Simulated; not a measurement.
# Ta2Bi4S8Ag2, revPBE: a self-consistent calculation at fixed positions

Program: an electronic-structure code (development build), plane waves with its own PAW datasets. The cell is a known structure type with other elements put in, at an estimated volume. It was generated, and needn't be a real material.

## Input

Lengths are in Å, energies in eV and positions fractional. Keys for the starting density, mixing and convergence are left out.

```yaml
crystal:
  lattice:
    - [-5.427078, 0.0, 0.0]
    - [2.713539, 0.0, 11.562837]
    - [2.713539, 6.549721, 0.0]
  atoms:
    - { symbol: Ta, position: [0.625, 0.25, 0.25] }
    - { symbol: Ta, position: [0.375, 0.75, 0.75] }
    - { symbol: Bi, position: [0.4472, 0.8944, 0.25] }
    - { symbol: Bi, position: [0.8028, 0.6056, 0.25] }
    - { symbol: Bi, position: [0.5528, 0.1056, 0.75] }
    - { symbol: Bi, position: [0.1972, 0.3944, 0.75] }
    - { symbol: S, position: [0.53889, 0.35872, 0.44486] }
    - { symbol: S, position: [0.81983, 0.35872, 0.05514] }
    - { symbol: S, position: [0.23531, 0.14128, 0.05514] }
    - { symbol: S, position: [0.90597, 0.14128, 0.44486] }
    - { symbol: S, position: [0.46111, 0.64128, 0.55514] }
    - { symbol: S, position: [0.18017, 0.64128, 0.94486] }
    - { symbol: S, position: [0.76469, 0.85872, 0.94486] }
    - { symbol: S, position: [0.09403, 0.85872, 0.55514] }
    - { symbol: Ag, position: [0.125, 0.25, 0.25] }
    - { symbol: Ag, position: [0.875, 0.75, 0.75] }
kpoints:
  mp_grid: { grid: [4, 2, 3], shift: [0.0, 0.0, 0.0] }
magnetization:
  spin_polarized: false
scf:
  occupations: { method: fermi_dirac }
  lower_state_search: "off"
hamiltonian:
  pseudopotentials: { kind: paw }
  xc: revpbe
basis:
  ecutwfc: 420
```

## Result

- Free energy: -91939.3379 eV per cell, -5746.2086 eV per atom (its zero depends on the PAW datasets)
- Energy extrapolated to zero smearing: -91939.1205 eV per cell
- Valence electrons: 172
- k-points at the start of the run: 14
- Spin: not polarised

Electrons near each atom are the smooth valence density's integral over a sphere (radii in Å: Ta 1.40, Bi 1.40, S 1.32, Ag 1.40). The spheres may overlap, only waves up to 11 Å⁻¹ are summed, and the values aren't ionic charges.

| Atom | Electrons |
|---|---|
| Ta 1 | 11.98 |
| Ta 2 | 11.98 |
| Bi 3 | 12.55 |
| Bi 4 | 12.55 |
| Bi 5 | 12.55 |
| Bi 6 | 12.55 |
| S 7 | 5.55 |
| S 8 | 5.55 |
| S 9 | 5.55 |
| S 10 | 5.55 |
| S 11 | 5.55 |
| S 12 | 5.55 |
| S 13 | 5.55 |
| S 14 | 5.55 |
| Ag 15 | 18.72 |
| Ag 16 | 18.72 |

Long-wave Fourier components of the smooth valence density, as its integral over the cell times exp(-iG·r), in electrons:

| h k l | d, Å | Re | Im |
|---|---|---|---|
| 0 2 0 | 5.781 | -50.6 | 0.00 |
| 0 1 1 | 5.699 | -34.6 | 0.00 |
| 0 1 -1 | 5.699 | 34.6 | 0.00 |
| 1 0 0 | 4.900 | -1.90 | 0.00 |
| 1 0 -1 | 4.900 | -1.90 | 0.00 |
| 1 -1 0 | 4.900 | -1.90 | 0.00 |
| 1 -1 -1 | 4.900 | 1.90 | 0.00 |
| 1 1 0 | 4.203 | -25.8 | 0.00 |
| 1 1 -1 | 4.203 | 25.8 | 0.00 |
| 1 -2 0 | 4.203 | -25.8 | 0.00 |
| 1 -2 -1 | 4.203 | -25.8 | 0.00 |
| 1 2 0 | 3.400 | 0.10 | 0.00 |
| 1 2 -1 | 3.400 | 0.11 | 0.00 |
| 1 -3 0 | 3.400 | 0.10 | 0.00 |

This state isn't known to be the ground state.
